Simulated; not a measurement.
# Pb4Sr2BiSb3, PBE: a self-consistent calculation at fixed positions

Program: an electronic-structure code (development build), plane waves with its own PAW datasets. The cell is a crystal's, with a point defect. It was generated, and needn't be a real material.

## Input

Lengths are in Å, energies in eV and positions fractional. Keys for the starting density, mixing and convergence are left out.

```yaml
crystal:
  lattice:
    - [2.270856, 3.908684, -0.014412]
    - [-2.18786, 3.860766, -0.000947]
    - [-0.057757, -0.038036, 19.467948]
  atoms:
    - { symbol: Pb, position: [0.303401, 0.340675, 0.188321] }
    - { symbol: Pb, position: [0.726988, 0.656487, 0.674212] }
    - { symbol: Pb, position: [0.249276, 0.376274, 0.321486] }
    - { symbol: Pb, position: [0.681673, 0.611764, 0.833001] }
    - { symbol: Sr, position: [0.036284, 0.941787, 0.982149] }
    - { symbol: Sr, position: [0.938545, 0.99199, 0.517161] }
    - { symbol: Bi, position: [0.33792, 0.349965, 0.605459] }
    - { symbol: Sb, position: [0.679622, 0.726698, 0.108556] }
    - { symbol: Sb, position: [0.323772, 0.28437, 0.892672] }
    - { symbol: Sb, position: [0.644002, 0.666953, 0.393418] }
kpoints:
  mp_grid: { grid: [5, 5, 1], shift: [0.0, 0.5, 0.0] }
magnetization:
  spin_polarized: false
scf:
  occupations: { method: fermi_dirac }
  lower_state_search: "off"
hamiltonian:
  pseudopotentials: { kind: paw }
  xc: pbe
basis:
  ecutwfc: 420
```

## Result

- Free energy: -86563.7208 eV per cell, -8656.3721 eV per atom (its zero depends on the PAW datasets)
- Energy extrapolated to zero smearing: -86563.6669 eV per cell
- Valence electrons: 136
- k-points at the start of the run: 13
- Spin: not polarised

Electrons near each atom are the smooth valence density's integral over a sphere (radii in Å: Pb 1.40, Sr 1.40, Bi 1.40, Sb 1.40). The spheres may overlap, only waves up to 11 Å⁻¹ are summed, and the values aren't ionic charges.

| Atom | Electrons |
|---|---|
| Pb 1 | 12.16 |
| Pb 2 | 12.14 |
| Pb 3 | 12.19 |
| Pb 4 | 12.16 |
| Sr 5 | 8.10 |
| Sr 6 | 8.12 |
| Bi 7 | 13.15 |
| Sb 8 | 13.13 |
| Sb 9 | 13.37 |
| Sb 10 | 13.17 |

Long-wave Fourier components of the smooth valence density, as its integral over the cell times exp(-iG·r), in electrons:

| h k l | d, Å | Re | Im |
|---|---|---|---|
| 0 0 1 | 19.468 | -0.42 | 0.96 |
| 0 0 2 | 9.734 | -1.15 | 1.91 |
| 0 0 3 | 6.489 | -0.47 | 10.8 |
| 0 0 4 | 4.867 | -41.0 | 1.46 |
| 1 0 0 | 3.903 | -18.5 | 0.42 |
| 0 0 5 | 3.893 | -0.73 | 1.64 |
| 1 1 0 | 3.884 | -35.6 | 2.25 |
| 1 0 -1 | 3.832 | 9.45 | -2.96 |
| 0 1 0 | 3.831 | -27.5 | 3.09 |
| 1 0 1 | 3.821 | -9.75 | -2.46 |
| 1 1 -1 | 3.812 | -10.1 | -6.81 |
| 1 1 1 | 3.806 | 1.74 | 2.38 |
| 0 1 1 | 3.761 | 3.57 | 0.61 |
| 0 1 -1 | 3.757 | 6.68 | -0.11 |

This state isn't known to be the ground state.
